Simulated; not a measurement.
# NbP, PBE +U: a self-consistent calculation at fixed positions

Program: an electronic-structure code (development build), plane waves with its own PAW datasets. The cell is a known structure type with other elements put in, at an estimated volume. It was generated, and needn't be a real material.

## Input

Lengths are in Å, energies in eV and positions fractional. Keys for the starting density, mixing and convergence are left out.

```yaml
crystal:
  lattice:
    - [0.0, 2.66244956, 2.66244956]
    - [2.66244956, 0.0, 2.66244956]
    - [2.66244956, 2.66244956, 0.0]
  atoms:
    - { symbol: Nb, position: [0.0, 0.0, 0.0], spin: 2.0 }
    - { symbol: P, position: [0.5, 0.5, 0.5] }
kpoints:
  mp_grid: { grid: [6, 6, 6], shift: [0.0, 0.0, 0.0] }
magnetization:
  spin_polarized: true
scf:
  occupations: { method: fermi_dirac, width: 0.0938 }
hamiltonian:
  pseudopotentials: { kind: paw }
  xc: pbe
  hubbard:
    projectors: all-electron-ortho-atomic
    sites: [{ species: Nb, l: d, u_eff: 1.62 }]
basis:
  ecutwfc: 420
```

## Result

- Free energy: -5306.9559 eV per cell, -2653.4780 eV per atom (its zero depends on the PAW datasets)
- Energy extrapolated to zero smearing: -5306.9324 eV per cell
- Valence electrons: 18
- k-points at the start of the run: 16
- Spin: collinear
- Total spin moment of the cell: about 0.7 μB

Electrons near each atom are the smooth valence density's integral over a sphere (radii in Å: Nb 1.40, P 1.39). The spheres may overlap, only waves up to 11 Å⁻¹ are summed, and the values aren't ionic charges. The spin moments are the program's own, from other spheres that don't overlap.

| Atom | Electrons | Spin moment, μB |
|---|---|---|
| Nb 1 | 11.15 | 0.51 |
| P 2 | 4.73 | -0.04 |

Eigenvalues of the Hubbard occupation matrices (spin up; spin down):

- Nb 1 4d: 0.47 0.47 0.51 0.51 0.51; 0.32 0.32 0.32 0.39 0.39

Long-wave Fourier components of the smooth valence density, as its integral over the cell times exp(-iG·r), in electrons:

| h k l | d, Å | Re | Im |
|---|---|---|---|
| 0 1 0 | 3.074 | 5.01 | 0.00 |
| 1 0 0 | 3.074 | 5.01 | 0.00 |
| 1 1 1 | 3.074 | 5.01 | 0.00 |
| 0 0 1 | 3.074 | 5.01 | 0.00 |
| 0 1 1 | 2.662 | 7.10 | 0.00 |
| 1 0 1 | 2.662 | 7.10 | 0.00 |
| 1 1 0 | 2.662 | 7.10 | 0.00 |
| 1 -1 0 | 1.883 | 3.45 | 0.00 |
| 1 2 1 | 1.883 | 3.45 | 0.00 |
| 2 1 1 | 1.883 | 3.45 | 0.00 |
| 0 1 -1 | 1.883 | 3.45 | 0.00 |
| 1 0 -1 | 1.883 | 3.45 | 0.00 |
| 1 1 2 | 1.883 | 3.45 | 0.00 |
| 0 2 1 | 1.605 | 2.40 | 0.00 |

This state isn't known to be the ground state.
